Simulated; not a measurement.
# Li4Co2Sn2S8, a composed functional: a self-consistent calculation at fixed positions

Program: an electronic-structure code (development build), plane waves with its own PAW datasets. The cell is strained, with displaced atoms. It was generated, and needn't be a real material.

## Input

Lengths are in Å, energies in eV and positions fractional. Keys for the starting density, mixing and convergence are left out.

```yaml
crystal:
  lattice:
    - [6.324899, 0.007446, 0.126367]
    - [0.007887, 6.878578, 0.055785]
    - [0.159841, 0.065933, 7.920041]
  atoms:
    - { symbol: Li, position: [0.29389, 0.152713, 0.449965] }
    - { symbol: Li, position: [0.786815, 0.834906, 0.954595] }
    - { symbol: Li, position: [0.295066, 0.668085, 0.21538] }
    - { symbol: Li, position: [0.815908, 0.341507, 0.726678] }
    - { symbol: Co, position: [0.800705, 0.319082, 0.207172] }
    - { symbol: Co, position: [0.306383, 0.667638, 0.711807] }
    - { symbol: Sn, position: [0.299156, 0.166345, 0.955643] }
    - { symbol: Sn, position: [0.801158, 0.826961, 0.449498] }
    - { symbol: S, position: [0.418468, 0.320206, 0.198731] }
    - { symbol: S, position: [0.936076, 0.676099, 0.694069] }
    - { symbol: S, position: [0.928623, 0.174302, 0.956318] }
    - { symbol: S, position: [0.423822, 0.829049, 0.447881] }
    - { symbol: S, position: [0.39621, 0.829366, 0.952032] }
    - { symbol: S, position: [0.907351, 0.157768, 0.449791] }
    - { symbol: S, position: [0.439436, 0.358433, 0.692502] }
    - { symbol: S, position: [0.929674, 0.662364, 0.215684] }
kpoints:
  mp_grid: { grid: [3, 3, 3], shift: [0.5, 0.5, 0.0] }
magnetization:
  spin_polarized: false
scf:
  occupations: { method: methfessel_paxton, width: 0.0456 }
  lower_state_search: "off"
hamiltonian:
  pseudopotentials: { kind: paw }
  xc: { exchange: rpw86, correlation: lda }
basis:
  ecutwfc: 420
```

## Result

- Free energy: -30935.3383 eV per cell, -1933.4586 eV per atom (its zero depends on the PAW datasets)
- Energy extrapolated to zero smearing: -30935.3382 eV per cell
- Valence electrons: 122
- k-points at the start of the run: 14
- Spin: not polarised

Electrons near each atom are the smooth valence density's integral over a sphere (radii in Å: Li 1.40, Co 1.39, Sn 1.40, S 1.32). The spheres may overlap, only waves up to 11 Å⁻¹ are summed, and the values aren't ionic charges.

| Atom | Electrons |
|---|---|
| Li 1 | 2.84 |
| Li 2 | 2.70 |
| Li 3 | 2.96 |
| Li 4 | 2.92 |
| Co 5 | 16.33 |
| Co 6 | 16.45 |
| Sn 7 | 12.39 |
| Sn 8 | 12.50 |
| S 9 | 5.41 |
| S 10 | 5.43 |
| S 11 | 5.47 |
| S 12 | 5.43 |
| S 13 | 5.43 |
| S 14 | 5.42 |
| S 15 | 5.34 |
| S 16 | 5.46 |

Long-wave Fourier components of the smooth valence density, as its integral over the cell times exp(-iG·r), in electrons:

| h k l | d, Å | Re | Im |
|---|---|---|---|
| 0 0 1 | 7.915 | -0.01 | -1.03 |
| 0 1 0 | 6.878 | -2.95 | 0.34 |
| 1 0 0 | 6.321 | 0.22 | -0.60 |
| 0 1 1 | 5.234 | -17.4 | -23.9 |
| 0 1 -1 | 5.150 | 18.6 | -19.5 |
| 1 0 1 | 5.039 | 25.1 | -20.6 |
| 1 0 -1 | 4.845 | -30.4 | -0.86 |
| 1 1 0 | 4.658 | 9.24 | -2.13 |
| 1 -1 0 | 4.650 | -7.55 | 3.19 |
| 1 1 1 | 4.088 | -9.65 | -6.74 |
| 1 -1 1 | 4.042 | -12.7 | -5.69 |
| 1 -1 -1 | 3.977 | 4.39 | -12.4 |
| 0 0 2 | 3.957 | -8.68 | -1.97 |
| 1 1 -1 | 3.945 | 4.64 | -14.7 |

This state isn't known to be the ground state.
